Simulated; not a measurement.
# F3RbCa, a composed functional: a self-consistent calculation at fixed positions

Program: an electronic-structure code (development build), plane waves with its own PAW datasets. The cell is strained, with displaced atoms. It was generated, and needn't be a real material.

## Input

Lengths are in Å, energies in eV and positions fractional. Keys for the starting density, mixing and convergence are left out.

```yaml
crystal:
  lattice:
    - [4.519127, 0.081842, -0.018133]
    - [0.081842, 4.533682, 0.016852]
    - [-0.018133, 0.016852, 4.502094]
  atoms:
    - { symbol: F, position: [0.980062, 0.500442, 0.502948] }
    - { symbol: F, position: [0.495406, 0.012306, 0.504189] }
    - { symbol: F, position: [0.499151, 0.494925, 0.0108] }
    - { symbol: Rb, position: [0.996241, 0.989399, 0.990394] }
    - { symbol: Ca, position: [0.507029, 0.504254, 0.507179] }
kpoints:
  mp_grid: { grid: [4, 4, 4], shift: [0.5, 0.5, 0.0] }
magnetization:
  spin_polarized: false
scf:
  occupations: { method: gaussian, width: 0.02 }
  lower_state_search: "off"
hamiltonian:
  pseudopotentials: { kind: paw }
  xc: { exchange: r2scan, correlation: pbesol }
basis:
  ecutwfc: 500
```

## Result

- Free energy: -7553.4407 eV per cell, -1510.6881 eV per atom (its zero depends on the PAW datasets)
- Energy extrapolated to zero smearing: -7553.4407 eV per cell
- Valence electrons: 40
- k-points at the start of the run: 32
- Spin: not polarised

Electrons near each atom are the smooth valence density's integral over a sphere (radii in Å: F 0.96, Rb 1.40, Ca 1.40). The spheres may overlap, only waves up to 11 Å⁻¹ are summed, and the values aren't ionic charges.

| Atom | Electrons |
|---|---|
| F 1 | 6.76 |
| F 2 | 6.75 |
| F 3 | 6.76 |
| Rb 4 | 7.45 |
| Ca 5 | 8.62 |

Long-wave Fourier components of the smooth valence density, as the integral over the cell of the density times exp(-iG·r), in electrons:

| h k l | d, Å | Re | Im |
|---|---|---|---|
| 0 1 0 | 4.531 | -7.72 | -0.10 |
| 1 0 0 | 4.517 | -7.73 | 1.06 |
| 0 0 1 | 4.502 | -7.70 | 0.54 |
| 1 1 0 | 3.259 | 4.79 | -0.23 |
| 0 1 1 | 3.206 | 4.66 | 0.83 |
| 1 0 -1 | 3.202 | 4.74 | -1.10 |
| 0 1 -1 | 3.182 | 4.67 | -0.05 |
| 1 0 1 | 3.175 | 4.62 | -0.39 |
| 1 -1 0 | 3.143 | 4.63 | -1.79 |
| 1 1 -1 | 2.640 | 13.9 | 1.39 |
| 1 1 1 | 2.639 | 13.9 | 1.10 |
| 1 -1 -1 | 2.590 | 13.6 | 1.14 |
| 1 -1 1 | 2.564 | 13.5 | 0.84 |
| 0 2 0 | 2.266 | 20.5 | -0.34 |

This state isn't known to be the ground state.
